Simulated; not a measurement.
# DySi2, a composed functional: a self-consistent calculation at fixed positions

Program: an electronic-structure code (development build), plane waves with its own PAW datasets. The cell is a known structure type with other elements put in, at an estimated volume. It was generated, and needn't be a real material.

## Input

Lengths are in Å, energies in eV and positions fractional. Keys for the starting density, mixing and convergence are left out.

```yaml
crystal:
  lattice:
    - [1.92520746, 3.33455402, 0.0]
    - [-1.92520746, 3.33455402, 0.0]
    - [0.0, 0.0, 4.07133998]
  atoms:
    - { symbol: Dy, position: [0.0, 0.0, 0.0] }
    - { symbol: Si, position: [0.3333, 0.3334, 0.5] }
    - { symbol: Si, position: [0.6666, 0.6667, 0.5] }
kpoints:
  mp_grid: { grid: [5, 5, 5], shift: [0.0, 0.0, 0.0] }
magnetization:
  spin_polarized: false
scf:
  occupations: { method: fermi_dirac }
  lower_state_search: "off"
hamiltonian:
  pseudopotentials: { kind: paw }
  xc: { exchange: { rpbe: 0.77, slater: 0.23 }, correlation: lyp }
basis:
  ecutwfc: 420
```

## Result

- Free energy: -11794.8812 eV per cell, -3931.6271 eV per atom (its zero depends on the PAW datasets)
- Energy extrapolated to zero smearing: -11794.5447 eV per cell
- Valence electrons: 28
- k-points at the start of the run: 27
- Spin: not polarised

Electrons near each atom are the smooth valence density's integral over a sphere (radii in Å: Dy 1.40, Si 1.40). The spheres may overlap, only waves up to 11 Å⁻¹ are summed, and the values aren't ionic charges.

| Atom | Electrons |
|---|---|
| Dy 1 | 18.08 |
| Si 2 | 3.94 |
| Si 3 | 3.94 |

Long-wave Fourier components of the smooth valence density, as the integral over the cell of the density times exp(-iG·r), in electrons:

| h k l | d, Å | Re | Im |
|---|---|---|---|
| 0 0 1 | 4.071 | 11.1 | 0.00 |
| 0 1 0 | 3.335 | 12.1 | 0.00 |
| 1 0 0 | 3.335 | 12.1 | 0.00 |
| 1 1 0 | 3.335 | 12.1 | 0.00 |
| 0 1 1 | 2.580 | 11.9 | 0.00 |
| 0 1 -1 | 2.580 | 11.9 | 0.00 |
| 1 0 1 | 2.580 | 11.9 | 0.00 |
| 1 0 -1 | 2.580 | 11.9 | 0.00 |
| 1 1 1 | 2.580 | 11.9 | 0.00 |
| 1 1 -1 | 2.580 | 11.9 | 0.00 |
| 0 0 2 | 2.036 | 8.95 | 0.00 |
| 1 -1 0 | 1.925 | 8.16 | 0.00 |
| 1 2 0 | 1.925 | 8.16 | 0.00 |
| 2 1 0 | 1.925 | 8.16 | 0.00 |

This state isn't known to be the ground state. Spin polarisation was switched off, and a magnetic state may lie much lower.
